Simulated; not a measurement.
# In2Ba2Zn2, a composed functional: a self-consistent calculation at fixed positions

Program: an electronic-structure code (development build), plane waves with its own PAW datasets. The cell is a known structure type with other elements put in, then strained and with its atoms displaced. It was generated, and needn't be a real material.

## Input

Lengths are in Å, energies in eV and positions fractional. Keys for the starting density, mixing and convergence are left out.

```yaml
crystal:
  lattice:
    - [2.237708, 4.055509, -0.117099]
    - [-2.234326, 4.053557, -0.061704]
    - [-0.116036, -0.21624, 9.919392]
  atoms:
    - { symbol: In, position: [0.329391, 0.308321, 0.204123] }
    - { symbol: In, position: [0.583519, 0.688985, 0.725137] }
    - { symbol: Ba, position: [0.988559, 0.956085, 0.000172] }
    - { symbol: Ba, position: [0.964746, 0.046928, 0.515158] }
    - { symbol: Zn, position: [0.365063, 0.318734, 0.762351] }
    - { symbol: Zn, position: [0.647158, 0.652643, 0.273003] }
kpoints:
  mp_grid: { grid: [5, 5, 2], shift: [0.0, 0.0, 0.5] }
magnetization:
  spin_polarized: false
scf:
  occupations: { method: methfessel_paxton, width: 0.0379 }
  lower_state_search: "off"
hamiltonian:
  pseudopotentials: { kind: paw }
  xc: { exchange: r2scan, correlation: pbesol }
basis:
  ecutwfc: 500
```

## Result

- Free energy: -29852.9959 eV per cell, -4975.4993 eV per atom (its zero depends on the PAW datasets)
- Energy extrapolated to zero smearing: -29852.9958 eV per cell
- Valence electrons: 70
- k-points at the start of the run: 25
- Spin: not polarised

Electrons near each atom are the smooth valence density's integral over a sphere (radii in Å: In 1.40, Ba 1.40, Zn 1.40). The spheres may overlap, only waves up to 11 Å⁻¹ are summed, and the values aren't ionic charges.

| Atom | Electrons |
|---|---|
| In 1 | 11.57 |
| In 2 | 11.69 |
| Ba 3 | 7.40 |
| Ba 4 | 7.40 |
| Zn 5 | 11.33 |
| Zn 6 | 11.18 |

Long-wave Fourier components of the smooth valence density, as its integral over the cell times exp(-iG·r), in electrons:

| h k l | d, Å | Re | Im |
|---|---|---|---|
| 0 0 1 | 9.910 | 0.86 | 1.27 |
| 0 0 2 | 4.955 | -26.3 | -5.58 |
| 1 1 0 | 4.052 | -4.19 | -1.11 |
| 1 0 0 | 3.915 | -14.7 | -1.58 |
| 0 1 0 | 3.915 | -6.56 | -1.02 |
| 1 1 -1 | 3.809 | 0.32 | 3.50 |
| 1 0 -1 | 3.695 | -1.87 | -1.58 |
| 1 1 1 | 3.694 | -3.65 | 11.1 |
| 0 1 -1 | 3.641 | 0.07 | -4.48 |
| 0 1 1 | 3.641 | 0.20 | -1.32 |
| 1 0 1 | 3.590 | 2.87 | -8.90 |
| 0 0 3 | 3.303 | -0.62 | -1.49 |
| 1 1 -2 | 3.206 | 16.8 | 2.37 |
| 1 0 -2 | 3.137 | 30.8 | 1.75 |

This state isn't known to be the ground state.
